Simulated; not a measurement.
# Sb2Na2Ti2O, r2SCAN: a self-consistent calculation at fixed positions

Program: an electronic-structure code (development build), plane waves with its own PAW datasets. The cell is strained, with displaced atoms. It was generated, and needn't be a real material.

## Input

Lengths are in Å, energies in eV and positions fractional. Keys for the starting density, mixing and convergence are left out.

```yaml
crystal:
  lattice:
    - [0.078325, 4.127669, 0.060732]
    - [4.104268, 0.078325, -0.016368]
    - [2.123929, 1.981917, -8.43559]
  atoms:
    - { symbol: Sb, position: [0.145138, 0.135228, 0.749991] }
    - { symbol: Sb, position: [0.887585, 0.897314, 0.238722] }
    - { symbol: Na, position: [0.32021, 0.31327, 0.362528] }
    - { symbol: Na, position: [0.697941, 0.687446, 0.623684] }
    - { symbol: Ti, position: [0.473435, 0.998195, 0.99499], spin: 1.0 }
    - { symbol: Ti, position: [0.988186, 0.511816, 0.997301], spin: 1.0 }
    - { symbol: O, position: [0.495794, 0.496811, 0.99812] }
kpoints:
  mp_grid: { grid: [5, 5, 2], shift: [0.5, 0.0, 0.0] }
magnetization:
  spin_polarized: true
scf:
  occupations: { method: cold, width: 0.1253 }
hamiltonian:
  pseudopotentials: { kind: paw }
  xc: r2scan
basis:
  ecutwfc: 500
```

## Result

- Free energy: -21558.7753 eV per cell, -3079.8250 eV per atom (its zero depends on the PAW datasets)
- Energy extrapolated to zero smearing: -21558.7741 eV per cell
- Valence electrons: 78
- k-points at the start of the run: 26
- Spin: collinear
- Total spin moment of the cell: about 1.0 μB

Electrons near each atom are the smooth valence density's integral over a sphere (radii in Å: Sb 1.40, Na 1.40, Ti 1.40, O 0.95). The spheres may overlap, only waves up to 11 Å⁻¹ are summed, and the values aren't ionic charges. The spin moments are the program's own, from other spheres that don't overlap.

| Atom | Electrons | Spin moment, μB |
|---|---|---|
| Sb 1 | 13.29 | -0.03 |
| Sb 2 | 13.30 | -0.03 |
| Na 3 | 8.29 | 0.00 |
| Na 4 | 8.29 | 0.00 |
| Ti 5 | 11.05 | 0.31 |
| Ti 6 | 11.02 | 0.38 |
| O 7 | 5.77 | -0.01 |

Long-wave Fourier components of the smooth valence density, as its integral over the cell times exp(-iG·r), in electrons:

| h k l | d, Å | Re | Im |
|---|---|---|---|
| 0 0 1 | 8.455 | 17.4 | 0.14 |
| 0 0 2 | 4.227 | -0.39 | -0.70 |
| 1 0 0 | 4.034 | 4.66 | -2.22 |
| 0 1 1 | 3.994 | 4.33 | -0.56 |
| 1 0 1 | 3.980 | 5.19 | -2.17 |
| 0 1 0 | 3.978 | 5.28 | -0.97 |
| 1 0 -1 | 3.376 | -5.32 | -0.13 |
| 0 1 2 | 3.330 | -4.90 | 2.23 |
| 0 1 -1 | 3.303 | -4.19 | 1.66 |
| 1 0 2 | 3.283 | -3.59 | -0.42 |
| 1 1 1 | 2.966 | 20.9 | -4.59 |
| 1 -1 0 | 2.854 | 20.6 | -2.83 |
| 0 0 3 | 2.818 | 26.3 | 2.28 |
| 1 1 0 | 2.811 | -18.4 | -0.54 |

This state isn't known to be the ground state.
